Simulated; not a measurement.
# As6Mo2O6H2, r2SCAN: a self-consistent calculation at fixed positions

Program: an electronic-structure code (development build), plane waves with its own PAW datasets. The cell is a known structure type with other elements put in, at an estimated volume. It was generated, and needn't be a real material.

## Input

Lengths are in Å, energies in eV and positions fractional. Keys for the starting density, mixing and convergence are left out.

```yaml
crystal:
  lattice:
    - [7.09828055, 0.0, 0.0]
    - [0.0, 6.12213567, 0.0]
    - [0.0, 0.0, 5.52342077]
  atoms:
    - { symbol: As, position: [0.244, 0.3277, 0.984] }
    - { symbol: As, position: [0.256, 0.6723, 0.484] }
    - { symbol: As, position: [0.756, 0.3277, 0.984] }
    - { symbol: As, position: [0.744, 0.6723, 0.484] }
    - { symbol: Mo, position: [0.0, 0.8257, 0.0] }
    - { symbol: Mo, position: [0.5, 0.1743, 0.5] }
    - { symbol: O, position: [0.2056, 0.6902, 0.8975] }
    - { symbol: O, position: [0.2944, 0.3098, 0.3975] }
    - { symbol: O, position: [0.7944, 0.6902, 0.8975] }
    - { symbol: O, position: [0.7056, 0.3098, 0.3975] }
    - { symbol: As, position: [0.5, 0.8386, 0.981] }
    - { symbol: As, position: [0.0, 0.1614, 0.481] }
    - { symbol: H, position: [0.5, 0.173, 0.8194] }
    - { symbol: H, position: [0.0, 0.827, 0.3194] }
    - { symbol: O, position: [0.0, 0.101, 0.8975] }
    - { symbol: O, position: [0.5, 0.899, 0.3975] }
kpoints:
  mp_grid: { grid: [3, 3, 3], shift: [0.5, 0.5, 0.5] }
magnetization:
  spin_polarized: false
scf:
  occupations: { method: fermi_dirac }
  lower_state_search: "off"
hamiltonian:
  pseudopotentials: { kind: paw }
  xc: r2scan
basis:
  ecutwfc: 500
```

## Result

- Free energy: -42547.2111 eV per cell, -2659.2007 eV per atom (its zero depends on the PAW datasets)
- Energy extrapolated to zero smearing: -42547.0682 eV per cell
- Valence electrons: 156
- k-points at the start of the run: 8
- Spin: not polarised

Electrons near each atom are the smooth valence density's integral over a sphere (radii in Å: As 1.40, Mo 1.40, O 0.95, H 0.66). The spheres may overlap, only waves up to 11 Å⁻¹ are summed, and the values aren't ionic charges.

| Atom | Electrons |
|---|---|
| As 1 | 13.63 |
| As 2 | 13.63 |
| As 3 | 13.63 |
| As 4 | 13.63 |
| Mo 5 | 14.03 |
| Mo 6 | 14.03 |
| O 7 | 5.76 |
| O 8 | 5.76 |
| O 9 | 5.76 |
| O 10 | 5.76 |
| As 11 | 13.62 |
| As 12 | 13.62 |
| H 13 | 0.65 |
| H 14 | 0.65 |
| O 15 | 5.75 |
| O 16 | 5.75 |

Long-wave Fourier components of the smooth valence density, as its integral over the cell times exp(-iG·r), in electrons:

| h k l | d, Å | Re | Im |
|---|---|---|---|
| 0 1 0 | 6.122 | 1.48 | 0.00 |
| 1 1 0 | 4.636 | 0.00 | -3.22 |
| 1 -1 0 | 4.636 | 0.00 | 3.22 |
| 1 0 1 | 4.359 | 10.2 | 5.33 |
| 1 0 -1 | 4.359 | 10.2 | -5.33 |
| 0 1 1 | 4.101 | -4.58 | 5.56 |
| 0 1 -1 | 4.101 | 4.58 | 5.56 |
| 1 1 1 | 3.551 | 0.10 | 1.34 |
| 1 1 -1 | 3.551 | 0.10 | -1.34 |
| 1 -1 1 | 3.551 | 0.10 | 1.34 |
| 1 -1 -1 | 3.551 | 0.10 | -1.34 |
| 2 0 0 | 3.549 | -8.94 | 0.00 |
| 2 1 0 | 3.071 | 50.1 | 0.00 |
| 2 -1 0 | 3.071 | 50.1 | 0.00 |

This state isn't known to be the ground state.
